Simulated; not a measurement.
# Co2TbB2, r2SCAN: a self-consistent calculation at fixed positions

Program: an electronic-structure code (development build), plane waves with its own PAW datasets. The cell is a slab in vacuum. It was generated, and needn't be a real material.

## Input

Lengths are in Å, energies in eV and positions fractional. Keys for the starting density, mixing and convergence are left out.

```yaml
crystal:
  lattice:
    - [5.207272, 0.0, 0.0]
    - [1.107229, -3.285649, 0.0]
    - [0.0, 0.0, 11.275126]
  atoms:
    - { symbol: Co, position: [0.679283, 0.177559, 0.169093] }
    - { symbol: Co, position: [0.50573, 0.74757, 0.044409] }
    - { symbol: Tb, position: [0.252986, 0.91573, 0.248797] }
    - { symbol: B, position: [0.329436, 0.359315, 0.066152] }
    - { symbol: B, position: [0.893654, 0.521702, 0.150548] }
kpoints:
  mp_grid: { grid: [4, 6, 1], shift: [0.5, 0.5, 0.0] }
magnetization:
  spin_polarized: false
scf:
  occupations: { method: fermi_dirac }
  lower_state_search: standard
hamiltonian:
  pseudopotentials: { kind: paw }
  xc: r2scan
basis:
  ecutwfc: 500
```

## Result

- Free energy: -20523.4941 eV per cell, -4104.6988 eV per atom (its zero depends on the PAW datasets)
- Energy extrapolated to zero smearing: -20523.3906 eV per cell
- Valence electrons: 59
- k-points at the start of the run: 12
- Spin: not polarised

Electrons near each atom are the smooth valence density's integral over a sphere (radii in Å: Co 1.39, Tb 1.40, B 1.15). The spheres may overlap, only waves up to 11 Å⁻¹ are summed, and the values aren't ionic charges.

| Atom | Electrons |
|---|---|
| Co 1 | 17.13 |
| Co 2 | 17.03 |
| Tb 3 | 16.90 |
| B 4 | 2.85 |
| B 5 | 2.72 |

Long-wave Fourier components of the smooth valence density, as its integral over the cell times exp(-iG·r), in electrons:

| h k l | d, Å | Re | Im |
|---|---|---|---|
| 0 0 1 | 11.275 | 28.6 | -40.7 |
| 0 0 2 | 5.638 | -10.3 | -25.8 |
| 1 0 0 | 4.935 | -21.1 | -1.58 |
| 1 0 1 | 4.521 | -19.6 | 14.7 |
| 1 0 -1 | 4.521 | -14.6 | -3.24 |
| 0 0 3 | 3.758 | -6.25 | 1.61 |
| 1 0 2 | 3.713 | 1.07 | 17.6 |
| 1 0 -2 | 3.713 | -19.7 | -6.01 |
| 0 1 0 | 3.286 | 13.8 | 6.44 |
| 1 1 0 | 3.256 | 12.2 | -12.9 |
| 0 1 1 | 3.154 | 0.25 | -7.89 |
| 0 1 -1 | 3.154 | 1.86 | 19.5 |
| 1 1 1 | 3.128 | -2.69 | -18.3 |
| 1 1 -1 | 3.128 | 7.93 | 4.88 |

This state isn't known to be the ground state.
